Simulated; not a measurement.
# NC3H5, r2SCAN: a self-consistent calculation at fixed positions

Program: an electronic-structure code (development build), plane waves with its own PAW datasets. The system is an isolated atom, molecule or cluster in a periodic box.

## Input

Lengths are in Å, energies in eV and positions fractional. Keys for the starting density, mixing and convergence are left out.

```yaml
crystal:
  lattice:
    - [11.586066, 0.0, 0.0]
    - [0.0, 10.827427, 0.0]
    - [0.0, 0.0, 10.528419]
  atoms:
    - { symbol: "N", position: [0.412794513, 0.504609517, 0.53189683] }
    - { symbol: C, position: [0.511057829, 0.454722618, 0.568442239] }
    - { symbol: C, position: [0.607843892, 0.404960854, 0.596674107] }
    - { symbol: C, position: [0.401153302, 0.576223086, 0.418829505] }
    - { symbol: H, position: [0.69026558, 0.440246816, 0.55237657] }
    - { symbol: H, position: [0.611120688, 0.331436414, 0.659150762] }
    - { symbol: H, position: [0.448350834, 0.530609589, 0.340849238] }
    - { symbol: H, position: [0.435731453, 0.668563586, 0.432272805] }
    - { symbol: H, position: [0.30973442, 0.580761762, 0.391809723] }
kpoints:
  mp_grid: { grid: [1, 1, 1], shift: [0.0, 0.0, 0.0] }
magnetization:
  spin_polarized: false
scf:
  occupations: { method: fermi_dirac }
  lower_state_search: "off"
hamiltonian:
  pseudopotentials: { kind: paw }
  xc: r2scan
basis:
  ecutwfc: 500
```

## Result

- Free energy: -1217.0765 eV per cell, -135.2307 eV per atom (its zero depends on the PAW datasets)
- Energy extrapolated to zero smearing: -1217.0765 eV per cell
- Valence electrons: 22
- k-points at the start of the run: 1
- Spin: not polarised

Electrons near each atom are the smooth valence density's integral over a sphere (radii in Å: N 1.02, C 1.06, H 0.66). The spheres may overlap, only waves up to 11 Å⁻¹ are summed, and the values aren't ionic charges.

| Atom | Electrons |
|---|---|
| N 1 | 5.38 |
| C 2 | 4.62 |
| C 3 | 4.75 |
| C 4 | 4.72 |
| H 5 | 0.79 |
| H 6 | 0.92 |
| H 7 | 0.87 |
| H 8 | 0.89 |
| H 9 | 0.88 |

Long-wave Fourier components of the smooth valence density, as its integral over the cell times exp(-iG·r), in electrons:

| h k l | d, Å | Re | Im |
|---|---|---|---|
| 1 0 0 | 11.586 | -17.4 | -2.24 |
| 0 1 0 | 10.827 | -18.7 | -1.03 |
| 0 0 1 | 10.528 | -18.3 | 2.27 |
| 1 1 0 | 7.911 | 18.9 | 3.21 |
| 1 -1 0 | 7.911 | 10.8 | 1.58 |
| 1 0 1 | 7.792 | 10.8 | 0.30 |
| 1 0 -1 | 7.792 | 18.1 | 4.18 |
| 0 1 1 | 7.548 | 19.5 | -1.20 |
| 0 1 -1 | 7.548 | 11.8 | 2.50 |
| 1 1 1 | 6.324 | -15.8 | -0.79 |
| 1 1 -1 | 6.324 | -15.5 | -4.77 |
| 1 -1 1 | 6.324 | -3.61 | -0.52 |
| 1 -1 -1 | 6.324 | -15.0 | -2.99 |
| 2 0 0 | 5.793 | 7.41 | 3.73 |

This state isn't known to be the ground state.
